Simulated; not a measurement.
# O, a composed functional: a self-consistent calculation at fixed positions

Program: an electronic-structure code (development build), plane waves with its own PAW datasets. The system is an isolated atom, molecule or cluster in a periodic box.

## Input

Lengths are in Å, energies in eV and positions fractional. Keys for the starting density, mixing and convergence are left out.

```yaml
crystal:
  lattice:
    - [9.143928, 0.0, 0.0]
    - [0.0, 9.438105, 0.0]
    - [0.0, 0.0, 9.093835]
  atoms:
    - { symbol: O, position: [0.127487, 0.74758, 0.51215] }
kpoints:
  mp_grid: { grid: [1, 1, 1], shift: [0.0, 0.0, 0.0] }
magnetization:
  spin_polarized: false
scf:
  occupations: { method: fermi_dirac }
  lower_state_search: "off"
hamiltonian:
  pseudopotentials: { kind: paw }
  xc: { exchange: { pbe: 0.62, b88: 0.38 }, correlation: pbe }
basis:
  ecutwfc: 420
```

## Result

- Free energy: -560.8433 eV per cell, -560.8433 eV per atom (its zero depends on the PAW datasets)
- Energy extrapolated to zero smearing: -560.6524 eV per cell
- Valence electrons: 6
- k-points at the start of the run: 1
- Spin: not polarised

Electrons near each atom are the smooth valence density's integral over a sphere (radii in Å: O 0.95). The spheres may overlap, only waves up to 11 Å⁻¹ are summed, and the values aren't ionic charges.

| Atom | Electrons |
|---|---|
| O 1 | 5.00 |

Long-wave Fourier components of the smooth valence density, as its integral over the cell times exp(-iG·r), in electrons:

| h k l | d, Å | Re | Im |
|---|---|---|---|
| 0 1 0 | 9.438 | -0.09 | 5.76 |
| 1 0 0 | 9.144 | 4.00 | -4.13 |
| 0 0 1 | 9.094 | -5.73 | 0.44 |
| 1 1 0 | 6.567 | 3.91 | 3.91 |
| 1 -1 0 | 6.567 | -4.03 | -3.79 |
| 0 1 1 | 6.549 | -0.34 | -5.52 |
| 0 1 -1 | 6.549 | 0.51 | -5.51 |
| 1 0 1 | 6.448 | -3.53 | 4.24 |
| 1 0 -1 | 6.448 | -4.13 | 3.66 |
| 1 1 1 | 5.324 | -4.03 | -3.45 |
| 1 1 -1 | 5.324 | -3.46 | -4.03 |
| 1 -1 1 | 5.324 | 4.13 | 3.33 |
| 1 -1 -1 | 5.324 | 3.58 | 3.92 |
| 0 2 0 | 4.719 | -5.14 | -0.16 |

This state isn't known to be the ground state.
